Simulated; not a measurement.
# TaBa2Cu2S5, PBE0: a self-consistent calculation at fixed positions

Program: an electronic-structure code (development build), plane waves with its own PAW datasets. The cell is a known structure type with other elements put in, at an estimated volume. It was generated, and needn't be a real material.

## Input

Lengths are in Å, energies in eV and positions fractional. Keys for the starting density, mixing and convergence are left out.

```yaml
crystal:
  lattice:
    - [0.0, 4.024051, 0.0]
    - [6.629482, -2.012025, 0.0]
    - [-2.635768, 2.012025, -8.228015]
  atoms:
    - { symbol: Ta, position: [0.0, 0.0, 0.0] }
    - { symbol: Ba, position: [0.17549, 0.65858, 0.3076] }
    - { symbol: Ba, position: [0.82451, 0.34142, 0.6924] }
    - { symbol: Cu, position: [0.55513, 0.81054, 0.70028] }
    - { symbol: Cu, position: [0.44487, 0.18946, 0.29972] }
    - { symbol: S, position: [0.14893, 0.9839, 0.68604] }
    - { symbol: S, position: [0.85107, 0.0161, 0.31396] }
    - { symbol: S, position: [0.38445, 0.70392, 0.93502] }
    - { symbol: S, position: [0.61555, 0.29608, 0.06498] }
    - { symbol: S, position: [0.5, 0.5, 0.5] }
kpoints:
  mp_grid: { grid: [3, 2, 1], shift: [0, 0, 0] }
magnetization:
  spin_polarized: false
scf:
  occupations: { method: gaussian, width: 0.2678 }
hamiltonian:
  pseudopotentials: { kind: paw }
  xc: pbe0
basis:
  ecutwfc: 420
```

## Result

The hybrid ran on the mesh above. Its free energy and density were then corrected to a 5×3×3 mesh, by adding the change that a PBE run showed between the two meshes.

- Free energy: -39611.3746 eV per cell, -3961.1375 eV per atom (its zero depends on the PAW datasets)
- Valence electrons: 101
- k-points at the start of the run: 4
- Spin: not polarised

Electrons near each atom are the smooth valence density's integral over a sphere (radii in Å: Ta 1.40, Ba 1.40, Cu 1.40, S 1.32). The spheres may overlap, only waves up to 11 Å⁻¹ are summed, and the values aren't ionic charges.

| Atom | Electrons |
|---|---|
| Ta 1 | 10.64 |
| Ba 2 | 7.38 |
| Ba 3 | 7.38 |
| Cu 4 | 18.80 |
| Cu 5 | 18.80 |
| S 6 | 5.42 |
| S 7 | 5.42 |
| S 8 | 5.33 |
| S 9 | 5.33 |
| S 10 | 5.58 |

Long-wave Fourier components of the smooth valence density, as its integral over the cell times exp(-iG·r), in electrons:

| h k l | d, Å | Re | Im |
|---|---|---|---|
| 0 0 1 | 8.228 | -5.36 | 0.00 |
| 0 1 0 | 6.314 | 17.8 | 0.00 |
| 0 1 -1 | 5.964 | 32.2 | 0.00 |
| 0 1 1 | 4.402 | -18.0 | 0.00 |
| 0 0 2 | 4.114 | -22.0 | 0.00 |
| 0 1 -2 | 4.059 | -14.9 | 0.00 |
| 1 0 0 | 3.813 | -22.4 | 0.00 |
| 1 -1 1 | 3.813 | -22.4 | 0.00 |
| 1 0 1 | 3.660 | 1.66 | 0.00 |
| 1 -1 0 | 3.660 | 1.66 | 0.00 |
| 0 2 -1 | 3.304 | 31.2 | 0.00 |
| 1 0 -1 | 3.289 | 22.3 | 0.00 |
| 1 -1 2 | 3.289 | 22.3 | 0.00 |
| 0 2 0 | 3.157 | -14.3 | 0.00 |

This state isn't known to be the ground state.
